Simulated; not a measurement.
# DyB2Ru3, a composed functional: a self-consistent calculation at fixed positions

Program: an electronic-structure code (development build), plane waves with its own PAW datasets. The cell is a known structure type with other elements put in, at an estimated volume. It was generated, and needn't be a real material.

## Input

Lengths are in Å, energies in eV and positions fractional. Keys for the starting density, mixing and convergence are left out.

```yaml
crystal:
  lattice:
    - [2.735089, 4.73731, 0.0]
    - [-2.735089, 4.73731, 0.0]
    - [0.0, 0.0, 3.011908]
  atoms:
    - { symbol: Dy, position: [0.0, 0.0, 0.0] }
    - { symbol: B, position: [0.3333, 0.3334, 0.0] }
    - { symbol: B, position: [0.6666, 0.6667, 0.0] }
    - { symbol: Ru, position: [0.5, 0.5, 0.5] }
    - { symbol: Ru, position: [0.5, 0.0, 0.5] }
    - { symbol: Ru, position: [0.0, 0.5, 0.5] }
kpoints:
  mp_grid: { grid: [4, 4, 6], shift: [0.0, 0.0, 0.5] }
magnetization:
  spin_polarized: false
scf:
  occupations: { method: gaussian, width: 0.0709 }
  lower_state_search: standard
hamiltonian:
  pseudopotentials: { kind: paw }
  xc: { exchange: r2scan, correlation: pbe }
basis:
  ecutwfc: 500
```

## Result

- Free energy: -28598.0295 eV per cell, -4766.3382 eV per atom (its zero depends on the PAW datasets)
- Energy extrapolated to zero smearing: -28598.0183 eV per cell
- Valence electrons: 74
- k-points at the start of the run: 48 (the crystal's symmetry wasn't imposed)
- Spin: not polarised

Electrons near each atom are the smooth valence density's integral over a sphere (radii in Å: Dy 1.40, B 1.15, Ru 1.40). The spheres may overlap, only waves up to 11 Å⁻¹ are summed, and the values aren't ionic charges.

| Atom | Electrons |
|---|---|
| Dy 1 | 17.90 |
| B 2 | 3.21 |
| B 3 | 3.21 |
| Ru 4 | 15.56 |
| Ru 5 | 15.56 |
| Ru 6 | 15.56 |

Long-wave Fourier components of the smooth valence density, as its integral over the cell times exp(-iG·r), in electrons:

| h k l | d, Å | Re | Im |
|---|---|---|---|
| 0 1 0 | 4.737 | 0.99 | 0.00 |
| 1 0 0 | 4.737 | 0.99 | 0.00 |
| 1 1 0 | 4.737 | 0.99 | 0.00 |
| 0 0 1 | 3.012 | -13.6 | 0.00 |
| 1 -1 0 | 2.735 | 5.06 | 0.00 |
| 1 2 0 | 2.735 | 5.06 | 0.00 |
| 2 1 0 | 2.735 | 5.06 | 0.00 |
| 0 1 1 | 2.542 | 18.1 | 0.00 |
| 0 1 -1 | 2.542 | 18.1 | 0.00 |
| 1 0 1 | 2.542 | 18.1 | 0.00 |
| 1 0 -1 | 2.542 | 18.1 | 0.00 |
| 1 1 1 | 2.542 | 18.1 | 0.00 |
| 1 1 -1 | 2.542 | 18.1 | 0.00 |
| 0 2 0 | 2.369 | 31.6 | 0.00 |

This state isn't known to be the ground state.
